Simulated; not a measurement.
# Fe2In2Tm, a composed functional: a self-consistent calculation at fixed positions

Program: an electronic-structure code (development build), plane waves with its own PAW datasets. The cell is a known structure type with other elements put in, at an estimated volume. It was generated, and needn't be a real material.

## Input

Lengths are in Å, energies in eV and positions fractional. Keys for the starting density, mixing and convergence are left out.

```yaml
crystal:
  lattice:
    - [0.0, 4.159895, 0.0]
    - [4.159895, 0.0, 0.0]
    - [2.079947, 2.079947, -5.540596]
  atoms:
    - { symbol: Fe, position: [0.75, 0.25, 0.5] }
    - { symbol: Fe, position: [0.25, 0.75, 0.5] }
    - { symbol: In, position: [0.375, 0.375, 0.25] }
    - { symbol: In, position: [0.625, 0.625, 0.75] }
    - { symbol: Tm, position: [0.0, 0.0, 0.0] }
kpoints:
  mp_grid: { grid: [5, 5, 3], shift: [0.0, 0.0, 0.0] }
magnetization:
  spin_polarized: false
scf:
  occupations: { method: fermi_dirac }
  lower_state_search: "off"
hamiltonian:
  pseudopotentials: { kind: paw }
  xc:
    exchange: { pbe: { weight: 1.0, kappa: 0.896, mu: 0.2376 } }
    correlation: { pbe: { weight: 1.0, beta: 0.0766 } }
basis:
  ecutwfc: 420
```

## Result

- Free energy: -33124.8046 eV per cell, -6624.9609 eV per atom (its zero depends on the PAW datasets)
- Energy extrapolated to zero smearing: -33124.4734 eV per cell
- Valence electrons: 81
- k-points at the start of the run: 24
- Spin: not polarised

Electrons near each atom are the smooth valence density's integral over a sphere (radii in Å: Fe 1.40, In 1.40, Tm 1.40). The spheres may overlap, only waves up to 11 Å⁻¹ are summed, and the values aren't ionic charges.

| Atom | Electrons |
|---|---|
| Fe 1 | 15.68 |
| Fe 2 | 15.68 |
| In 3 | 11.91 |
| In 4 | 11.91 |
| Tm 5 | 20.78 |

Long-wave Fourier components of the smooth valence density, as its integral over the cell times exp(-iG·r), in electrons:

| h k l | d, Å | Re | Im |
|---|---|---|---|
| 0 0 1 | 5.541 | -8.76 | 0.00 |
| 0 1 0 | 3.894 | 4.90 | 0.00 |
| 0 1 1 | 3.894 | 4.90 | 0.00 |
| 1 0 0 | 3.894 | 4.90 | 0.00 |
| 1 0 1 | 3.894 | 4.90 | 0.00 |
| 1 1 1 | 2.942 | 7.80 | 0.00 |
| 1 -1 0 | 2.942 | 7.80 | 0.00 |
| 0 0 2 | 2.770 | 22.7 | 0.00 |
| 1 0 2 | 2.762 | 24.9 | 0.00 |
| 0 1 2 | 2.762 | 24.9 | 0.00 |
| 0 1 -1 | 2.762 | 24.9 | 0.00 |
| 1 0 -1 | 2.762 | 24.9 | 0.00 |
| 1 1 0 | 2.598 | 35.3 | 0.00 |
| 1 1 2 | 2.598 | 35.3 | 0.00 |

This state isn't known to be the ground state.
